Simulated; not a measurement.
# InNP3, PBE with spin-orbit coupling: a self-consistent calculation at fixed positions

Program: an electronic-structure code (development build), plane waves with its own PAW datasets. The cell is a known structure type with other elements put in, at an estimated volume. It was generated, and needn't be a real material.

## Input

Lengths are in Å, energies in eV and positions fractional. Keys for the starting density, mixing and convergence are left out.

```yaml
crystal:
  lattice:
    - [4.248011, 0.0, 0.0]
    - [0.0, 4.248011, 0.0]
    - [0.0, 0.0, 4.248011]
  atoms:
    - { symbol: In, position: [0.0, 0.0, 0.0] }
    - { symbol: "N", position: [0.5, 0.5, 0.5] }
    - { symbol: P, position: [0.5, 0.5, 0.0] }
    - { symbol: P, position: [0.0, 0.5, 0.5] }
    - { symbol: P, position: [0.5, 0.0, 0.5] }
kpoints:
  mp_grid: { grid: [4, 4, 4], shift: [0.0, 0.0, 0.0] }
magnetization:
  noncollinear: true
  spin_orbit: true
scf:
  occupations: { method: gaussian, width: 0.0133 }
hamiltonian:
  pseudopotentials: { kind: paw_fr }
  xc: pbe
basis:
  ecutwfc: 420
```

## Result

- Free energy: -8246.7794 eV per cell, -1649.3559 eV per atom (its zero depends on the PAW datasets)
- Energy extrapolated to zero smearing: -8246.7793 eV per cell
- Valence electrons: 33
- k-points at the start of the run: 10
- Spin: spinor wavefunctions, with every site's spin moment under 0.01 μB

Electrons near each atom are the smooth valence density's integral over a sphere (radii in Å: In 1.40, N 1.02, P 1.39). The spheres may overlap, only waves up to 11 Å⁻¹ are summed, and the values aren't ionic charges.

| Atom | Electrons |
|---|---|
| In 1 | 11.37 |
| N 2 | 4.87 |
| P 3 | 4.34 |
| P 4 | 4.34 |
| P 5 | 4.34 |

Long-wave Fourier components of the smooth valence density, as its integral over the cell times exp(-iG·r), in electrons:

| h k l | d, Å | Re | Im |
|---|---|---|---|
| 0 0 1 | 4.248 | 2.64 | 0.00 |
| 0 1 0 | 4.248 | 2.64 | 0.00 |
| 1 0 0 | 4.248 | 2.64 | 0.00 |
| 0 1 1 | 3.004 | 9.10 | 0.00 |
| 0 1 -1 | 3.004 | 9.10 | 0.00 |
| 1 0 1 | 3.004 | 9.10 | 0.00 |
| 1 0 -1 | 3.004 | 9.10 | 0.00 |
| 1 1 0 | 3.004 | 9.10 | 0.00 |
| 1 -1 0 | 3.004 | 9.10 | 0.00 |
| 1 1 1 | 2.453 | 6.13 | 0.00 |
| 1 1 -1 | 2.453 | 6.13 | 0.00 |
| 1 -1 1 | 2.453 | 6.13 | 0.00 |
| 1 -1 -1 | 2.453 | 6.13 | 0.00 |
| 0 0 2 | 2.124 | 8.86 | 0.00 |

This state isn't known to be the ground state.
